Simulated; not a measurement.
# B2N4Li6, a composed functional: a self-consistent calculation at fixed positions

Program: an electronic-structure code (development build), plane waves with its own PAW datasets. The cell is disordered. It was generated, and needn't be a real material.

## Input

Lengths are in Å, energies in eV and positions fractional. Keys for the starting density, mixing and convergence are left out.

```yaml
crystal:
  lattice:
    - [4.92763, -0.165587, -0.31132]
    - [-0.14358, 4.807562, 0.458142]
    - [0.490322, -0.004355, 5.445099]
  atoms:
    - { symbol: B, position: [0.785057, 0.947917, 0.497757] }
    - { symbol: B, position: [0.58257, 0.50743, 0.993225] }
    - { symbol: "N", position: [0.322188, 0.582405, 0.745069] }
    - { symbol: "N", position: [0.75664, 0.60861, 0.690731] }
    - { symbol: "N", position: [0.807686, 0.229201, 0.877776] }
    - { symbol: "N", position: [0.115493, 0.788342, 0.457138] }
    - { symbol: Li, position: [0.03744, 0.343723, 0.540241] }
    - { symbol: Li, position: [0.962326, 0.882159, 0.094584] }
    - { symbol: Li, position: [0.495477, 0.060531, 0.142633] }
    - { symbol: Li, position: [0.496039, 0.587464, 0.381781] }
    - { symbol: Li, position: [0.396729, 0.028284, 0.692452] }
    - { symbol: Li, position: [0.133101, 0.401682, 0.083816] }
kpoints:
  mp_grid: { grid: [4, 4, 4], shift: [0.0, 0.0, 0.5] }
magnetization:
  spin_polarized: false
scf:
  occupations: { method: gaussian, width: 0.1414 }
  lower_state_search: "off"
hamiltonian:
  pseudopotentials: { kind: paw }
  xc: { exchange: slater, correlation: pbe }
basis:
  ecutwfc: 420
```

## Result

- Free energy: -2947.5358 eV per cell, -245.6280 eV per atom (its zero depends on the PAW datasets)
- Energy extrapolated to zero smearing: -2947.5184 eV per cell
- Valence electrons: 44
- k-points at the start of the run: 32
- Spin: not polarised

Electrons near each atom are the smooth valence density's integral over a sphere (radii in Å: B 1.15, N 1.02, Li 1.40). The spheres may overlap, only waves up to 11 Å⁻¹ are summed, and the values aren't ionic charges.

| Atom | Electrons |
|---|---|
| B 1 | 2.41 |
| B 2 | 2.51 |
| N 3 | 4.45 |
| N 4 | 4.47 |
| N 5 | 4.47 |
| N 6 | 4.48 |
| Li 7 | 3.22 |
| Li 8 | 2.93 |
| Li 9 | 2.92 |
| Li 10 | 3.23 |
| Li 11 | 2.92 |
| Li 12 | 3.00 |

Long-wave Fourier components of the smooth valence density, as its integral over the cell times exp(-iG·r), in electrons:

| h k l | d, Å | Re | Im |
|---|---|---|---|
| 0 0 1 | 5.441 | -2.24 | 7.25 |
| 1 0 0 | 4.926 | 1.14 | 1.55 |
| 0 1 0 | 4.799 | -4.56 | 3.73 |
| 0 1 1 | 3.778 | 0.73 | -12.0 |
| 1 0 1 | 3.714 | -4.26 | 1.84 |
| 1 0 -1 | 3.593 | 0.64 | 4.09 |
| 1 -1 0 | 3.568 | -1.62 | 1.83 |
| 0 1 -1 | 3.444 | -0.49 | -2.33 |
| 1 1 0 | 3.320 | 4.13 | 0.86 |
| 1 -1 -1 | 3.047 | 0.77 | 3.73 |
| 1 1 1 | 2.950 | 3.95 | 1.78 |
| 1 -1 1 | 2.924 | -2.10 | -0.12 |
| 1 1 -1 | 2.731 | -2.90 | 0.59 |
| 0 0 2 | 2.721 | 1.02 | -2.65 |

This state isn't known to be the ground state.
